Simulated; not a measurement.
# Pd2As3O6Br2, a composed functional: a self-consistent calculation at fixed positions

Program: an electronic-structure code (development build), plane waves with its own PAW datasets. The cell is a known structure type with other elements put in, then strained and with its atoms displaced. It was generated, and needn't be a real material.

## Input

Lengths are in Å, energies in eV and positions fractional. Keys for the starting density, mixing and convergence are left out.

```yaml
crystal:
  lattice:
    - [-8.359362, 0.23028, 0.015057]
    - [-1.33963, -3.141046, 4.475757]
    - [-1.51594, 3.031127, 4.342938]
  atoms:
    - { symbol: Pd, position: [0.751143, 0.672657, 0.672668] }
    - { symbol: Pd, position: [0.236907, 0.34889, 0.339846] }
    - { symbol: As, position: [0.639538, 0.079044, 0.08784] }
    - { symbol: As, position: [0.357068, 0.924903, 0.914432] }
    - { symbol: O, position: [0.631678, 0.390927, 0.774235] }
    - { symbol: O, position: [0.362009, 0.222266, 0.609161] }
    - { symbol: O, position: [0.362213, 0.614025, 0.225473] }
    - { symbol: O, position: [0.625383, 0.785338, 0.376119] }
    - { symbol: As, position: [0.504499, 0.496781, 0.495641] }
    - { symbol: O, position: [0.376071, 0.14772, 0.130728] }
    - { symbol: O, position: [0.636123, 0.857545, 0.856495] }
    - { symbol: Br, position: [0.85032, 0.231329, 0.211575] }
    - { symbol: Br, position: [0.136046, 0.784411, 0.789732] }
kpoints:
  mp_grid: { grid: [3, 4, 4], shift: [0.5, 0.5, 0.0] }
magnetization:
  spin_polarized: false
scf:
  occupations: { method: fermi_dirac, width: 0.0195 }
  lower_state_search: "off"
hamiltonian:
  pseudopotentials: { kind: paw }
  xc:
    exchange: { pbe: { weight: 1.0, kappa: 1.022, mu: 0.1415 } }
    correlation: lyp
basis:
  ecutwfc: 420
```

## Result

- Free energy: -37114.5818 eV per cell, -2854.9678 eV per atom (its zero depends on the PAW datasets)
- Energy extrapolated to zero smearing: -37114.5766 eV per cell
- Valence electrons: 131
- k-points at the start of the run: 24
- Spin: not polarised

Electrons near each atom are the smooth valence density's integral over a sphere (radii in Å: Pd 1.40, As 1.40, O 0.95, Br 1.40). The spheres may overlap, only waves up to 11 Å⁻¹ are summed, and the values aren't ionic charges.

| Atom | Electrons |
|---|---|
| Pd 1 | 18.16 |
| Pd 2 | 17.90 |
| As 3 | 14.58 |
| As 4 | 14.40 |
| O 5 | 5.75 |
| O 6 | 5.78 |
| O 7 | 5.77 |
| O 8 | 5.79 |
| As 9 | 14.49 |
| O 10 | 5.65 |
| O 11 | 5.81 |
| Br 12 | 6.04 |
| Br 13 | 6.02 |

Long-wave Fourier components of the smooth valence density, as its integral over the cell times exp(-iG·r), in electrons:

| h k l | d, Å | Re | Im |
|---|---|---|---|
| 1 0 0 | 7.935 | -45.5 | 0.42 |
| 0 1 0 | 5.153 | -4.01 | 0.44 |
| 0 0 1 | 4.949 | -3.00 | 0.01 |
| 1 0 1 | 4.710 | -17.4 | 1.12 |
| 1 1 0 | 4.595 | -18.8 | 1.12 |
| 1 1 1 | 4.489 | 18.5 | -1.73 |
| 0 1 1 | 4.404 | 10.9 | 2.20 |
| 1 -1 0 | 4.092 | 15.2 | 1.16 |
| 2 0 0 | 3.967 | -25.0 | -3.00 |
| 1 0 -1 | 3.825 | 15.3 | 0.52 |
| 2 1 1 | 3.547 | 1.21 | -2.11 |
| 2 0 1 | 3.512 | 2.23 | 0.50 |
| 1 -1 -1 | 3.425 | -70.9 | -4.68 |
| 2 1 0 | 3.355 | 4.50 | 0.39 |

This state isn't known to be the ground state.
